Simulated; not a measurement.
# K2Cr2F6, PBE +U: a self-consistent calculation at fixed positions

Program: an electronic-structure code (development build), plane waves with its own PAW datasets. The cell is a known structure type with other elements put in, at an estimated volume. It was generated, and needn't be a real material.

## Input

Lengths are in Å, energies in eV and positions fractional. Keys for the starting density, mixing and convergence are left out.

```yaml
crystal:
  lattice:
    - [-2.958904, 2.958904, 3.964863]
    - [2.958904, -2.958904, 3.964863]
    - [2.958904, 2.958904, -3.964863]
  atoms:
    - { symbol: K, position: [0.25, 0.25, 0.0] }
    - { symbol: K, position: [0.75, 0.75, 0.0] }
    - { symbol: Cr, position: [0.5, 0.0, 0.5] }
    - { symbol: Cr, position: [0.0, 0.5, 0.5] }
    - { symbol: F, position: [0.75, 0.25, 0.5] }
    - { symbol: F, position: [0.25, 0.75, 0.5] }
    - { symbol: F, position: [0.723, 0.223, 0.946] }
    - { symbol: F, position: [0.223, 0.277, 0.5] }
    - { symbol: F, position: [0.277, 0.777, 0.054] }
    - { symbol: F, position: [0.777, 0.723, 0.5] }
kpoints:
  mp_grid: { grid: [4, 4, 4], shift: [0.5, 0.5, 0.5] }
magnetization:
  spin_polarized: true
scf:
  occupations: { method: cold, width: 0.0279 }
hamiltonian:
  pseudopotentials: { kind: paw }
  xc: pbe
  hubbard:
    projectors: atomic
    sites: [{ species: Cr, l: d, u_eff: 5.28 }]
    double_counting: amf
basis:
  ecutwfc: 420
```

## Result

- Free energy: -14694.0212 eV per cell, -1469.4021 eV per atom (its zero depends on the PAW datasets)
- Energy extrapolated to zero smearing: -14694.0212 eV per cell
- Valence electrons: 88
- k-points at the start of the run: 32 (the crystal's symmetry wasn't imposed)
- Spin: collinear, with every site's spin moment under 0.01 μB

Electrons near each atom are the smooth valence density's integral over a sphere (radii in Å: K 1.40, Cr 1.40, F 0.96). The spheres may overlap, only waves up to 11 Å⁻¹ are summed, and the values aren't ionic charges.

| Atom | Electrons |
|---|---|
| K 1 | 7.83 |
| K 2 | 7.83 |
| Cr 3 | 13.87 |
| Cr 4 | 13.87 |
| F 5 | 6.77 |
| F 6 | 6.77 |
| F 7 | 6.77 |
| F 8 | 6.77 |
| F 9 | 6.77 |
| F 10 | 6.77 |

Long-wave Fourier components of the smooth valence density, as its integral over the cell times exp(-iG·r), in electrons:

| h k l | d, Å | Re | Im |
|---|---|---|---|
| 0 0 1 | 4.184 | -22.5 | 0.00 |
| 1 -1 0 | 4.184 | -22.5 | 0.00 |
| 1 1 -1 | 3.965 | 21.5 | 0.00 |
| 1 -1 1 | 2.959 | 18.7 | 0.00 |
| 1 -1 -1 | 2.959 | 18.8 | 0.00 |
| 0 2 -1 | 2.878 | -17.8 | 0.00 |
| 1 1 0 | 2.878 | -17.8 | 0.00 |
| 1 1 -2 | 2.878 | -17.8 | 0.00 |
| 2 0 -1 | 2.878 | -17.8 | 0.00 |
| 0 1 1 | 2.510 | 6.50 | 0.00 |
| 0 1 -2 | 2.510 | -6.50 | 0.00 |
| 1 0 1 | 2.510 | -6.50 | 0.00 |
| 1 0 -2 | 2.510 | 6.50 | 0.00 |
| 1 -2 0 | 2.510 | -6.50 | 0.00 |

This state isn't known to be the ground state.
